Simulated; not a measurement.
# Na2Pb6, PBE: a self-consistent calculation at fixed positions

Program: an electronic-structure code (development build), plane waves with its own PAW datasets. The cell is a slab in vacuum. It was generated, and needn't be a real material.

## Input

Lengths are in Å, energies in eV and positions fractional. Keys for the starting density, mixing and convergence are left out.

```yaml
crystal:
  lattice:
    - [4.804914, 0.0, 0.0]
    - [-0.127659, 4.934701, 0.0]
    - [0.0, 0.0, 21.647661]
  atoms:
    - { symbol: Na, position: [0.986223, 0.000663, 0.170564] }
    - { symbol: Na, position: [0.955419, 0.03177, 0.398095] }
    - { symbol: Pb, position: [0.500961, 0.519522, 0.170973] }
    - { symbol: Pb, position: [0.476298, 0.518482, 0.399438] }
    - { symbol: Pb, position: [0.002637, 0.483618, 0.057562] }
    - { symbol: Pb, position: [0.976591, 0.514645, 0.285879] }
    - { symbol: Pb, position: [0.489372, 0.98861, 0.056501] }
    - { symbol: Pb, position: [0.477926, 0.002123, 0.28484] }
kpoints:
  mp_grid: { grid: [4, 4, 1], shift: [0.5, 0.0, 0.0] }
magnetization:
  spin_polarized: false
scf:
  occupations: { method: fermi_dirac }
  lower_state_search: "off"
hamiltonian:
  pseudopotentials: { kind: paw }
  xc: pbe
basis:
  ecutwfc: 420
```

## Result

- Free energy: -74411.3040 eV per cell, -9301.4130 eV per atom (its zero depends on the PAW datasets)
- Energy extrapolated to zero smearing: -74411.2549 eV per cell
- Valence electrons: 102
- k-points at the start of the run: 8
- Spin: not polarised

Electrons near each atom are the smooth valence density's integral over a sphere (radii in Å: Na 1.40, Pb 1.40). The spheres may overlap, only waves up to 11 Å⁻¹ are summed, and the values aren't ionic charges.

| Atom | Electrons |
|---|---|
| Na 1 | 8.28 |
| Na 2 | 8.23 |
| Pb 3 | 11.99 |
| Pb 4 | 11.95 |
| Pb 5 | 11.93 |
| Pb 6 | 11.98 |
| Pb 7 | 11.93 |
| Pb 8 | 11.98 |

Long-wave Fourier components of the smooth valence density, as the integral over the cell of the density times exp(-iG·r), in electrons:

| h k l | d, Å | Re | Im |
|---|---|---|---|
| 0 0 1 | 21.648 | 12.4 | -70.1 |
| 0 0 2 | 10.824 | -9.42 | -3.44 |
| 0 0 3 | 7.216 | 13.2 | -20.2 |
| 0 0 4 | 5.412 | -6.56 | -11.4 |
| 0 1 0 | 4.935 | -6.08 | 1.51 |
| 0 1 1 | 4.811 | 2.94 | 4.63 |
| 0 1 -1 | 4.811 | -0.30 | -3.96 |
| 1 0 0 | 4.803 | -6.11 | 0.48 |
| 1 0 1 | 4.689 | 1.92 | 3.31 |
| 1 0 -1 | 4.689 | 0.40 | -5.16 |
| 0 1 2 | 4.490 | 1.24 | -2.17 |
| 0 1 -2 | 4.490 | -0.28 | -1.21 |
| 1 0 2 | 4.390 | -0.10 | -1.44 |
| 1 0 -2 | 4.390 | 1.03 | -0.48 |

This state isn't known to be the ground state.
